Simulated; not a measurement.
# La4Fe4As4O4, PBE +U: a self-consistent calculation at fixed positions

Program: an electronic-structure code (development build), plane waves with its own PAW datasets. The cell matches entry 4107570 of the Crystallography Open Database, at 0.991 times its volume per atom.

## Input

Lengths are in Å, energies in eV and positions fractional. Keys for the starting density, mixing and convergence are left out.

```yaml
crystal:
  lattice:
    - [4.02296128, 4.02296128, 0.0]
    - [4.02296128, -4.02296128, 0.0]
    - [0.0, 0.0, 8.71410821]
  atoms:
    - { symbol: La, position: [0.25, 0.0, 0.14154], spin: 0.6 }
    - { symbol: La, position: [0.75, 0.5, 0.14154], spin: 0.6 }
    - { symbol: La, position: [0.25, 0.5, 0.85846], spin: 0.6 }
    - { symbol: La, position: [0.75, 0.0, 0.85846], spin: 0.6 }
    - { symbol: Fe, position: [0.0, 0.75, 0.5], spin: 0.13 }
    - { symbol: Fe, position: [0.5, 0.25, 0.5], spin: -0.13 }
    - { symbol: Fe, position: [0.0, 0.25, 0.5], spin: -2.41 }
    - { symbol: Fe, position: [0.5, 0.75, 0.5], spin: 0.13 }
    - { symbol: As, position: [0.25, 0.0, 0.6512], spin: 0.6 }
    - { symbol: As, position: [0.75, 0.5, 0.6512], spin: 0.6 }
    - { symbol: As, position: [0.25, 0.5, 0.3488], spin: 0.6 }
    - { symbol: As, position: [0.75, 0.0, 0.3488], spin: 0.6 }
    - { symbol: O, position: [0.0, 0.75, 0.0], spin: 0.6 }
    - { symbol: O, position: [0.5, 0.25, 0.0], spin: 0.6 }
    - { symbol: O, position: [0.0, 0.25, 0.0], spin: 0.6 }
    - { symbol: O, position: [0.5, 0.75, 0.0], spin: 0.6 }
kpoints:
  mp_grid: { grid: [3, 3, 2], shift: [0.5, 0.5, 0.5] }
magnetization:
  spin_polarized: true
scf:
  occupations: { method: fermi_dirac, width: 0.0122 }
  lower_state_search: "off"
hamiltonian:
  pseudopotentials: { kind: paw }
  xc: pbe
  hubbard:
    projectors: all-electron-ortho-atomic
    sites: [{ species: Fe, l: d, u_eff: 1.65 }]
basis:
  ecutwfc: 420
```

## Result

- Free energy: -64631.2665 eV per cell, -4039.4542 eV per atom (its zero depends on the PAW datasets)
- Valence electrons: 192
- Spin: collinear
- Total spin moment of the cell: about 0.0 μB

Electrons near each atom are the smooth valence density's integral over a sphere (radii in Å: La 1.40, Fe 1.40, As 1.40, O 0.95). The spheres may overlap, only waves up to 11 Å⁻¹ are summed, and the values aren't ionic charges. The spin moments are the program's own, from other spheres that don't overlap.

| Atom | Electrons | Spin moment, μB |
|---|---|---|
| La 1 | 8.32 | 0.00 |
| La 2 | 8.32 | 0.00 |
| La 3 | 8.32 | 0.00 |
| La 4 | 8.32 | 0.00 |
| Fe 5 | 15.71 | 2.67 |
| Fe 6 | 15.71 | -2.67 |
| Fe 7 | 15.71 | -2.67 |
| Fe 8 | 15.71 | 2.67 |
| As 9 | 14.38 | 0.00 |
| As 10 | 14.38 | 0.00 |
| As 11 | 14.38 | 0.00 |
| As 12 | 14.38 | 0.00 |
| O 13 | 5.72 | 0.01 |
| O 14 | 5.72 | -0.01 |
| O 15 | 5.72 | -0.01 |
| O 16 | 5.72 | 0.01 |

Long-wave Fourier components of the smooth valence density, as its integral over the cell times exp(-iG·r), in electrons:

| h k l | d, Å | Re | Im |
|---|---|---|---|
| 0 0 1 | 8.714 | -46.7 | 0.00 |
| 0 0 2 | 4.357 | 54.0 | 0.00 |
| 1 1 1 | 3.652 | 20.1 | 0.00 |
| 1 1 -1 | 3.652 | -20.1 | 0.00 |
| 1 -1 1 | 3.652 | 20.1 | 0.00 |
| 1 -1 -1 | 3.652 | -20.1 | 0.00 |
| 1 1 2 | 2.956 | -53.2 | 0.00 |
| 1 1 -2 | 2.956 | 53.2 | 0.00 |
| 1 -1 2 | 2.956 | -53.2 | 0.00 |
| 1 -1 -2 | 2.956 | 53.2 | 0.00 |
| 0 0 3 | 2.905 | -2.69 | 0.00 |
| 0 2 0 | 2.845 | -8.19 | 0.00 |
| 2 0 0 | 2.845 | 8.11 | 0.00 |
| 0 2 1 | 2.704 | 12.5 | 0.00 |

This state isn't known to be the ground state.
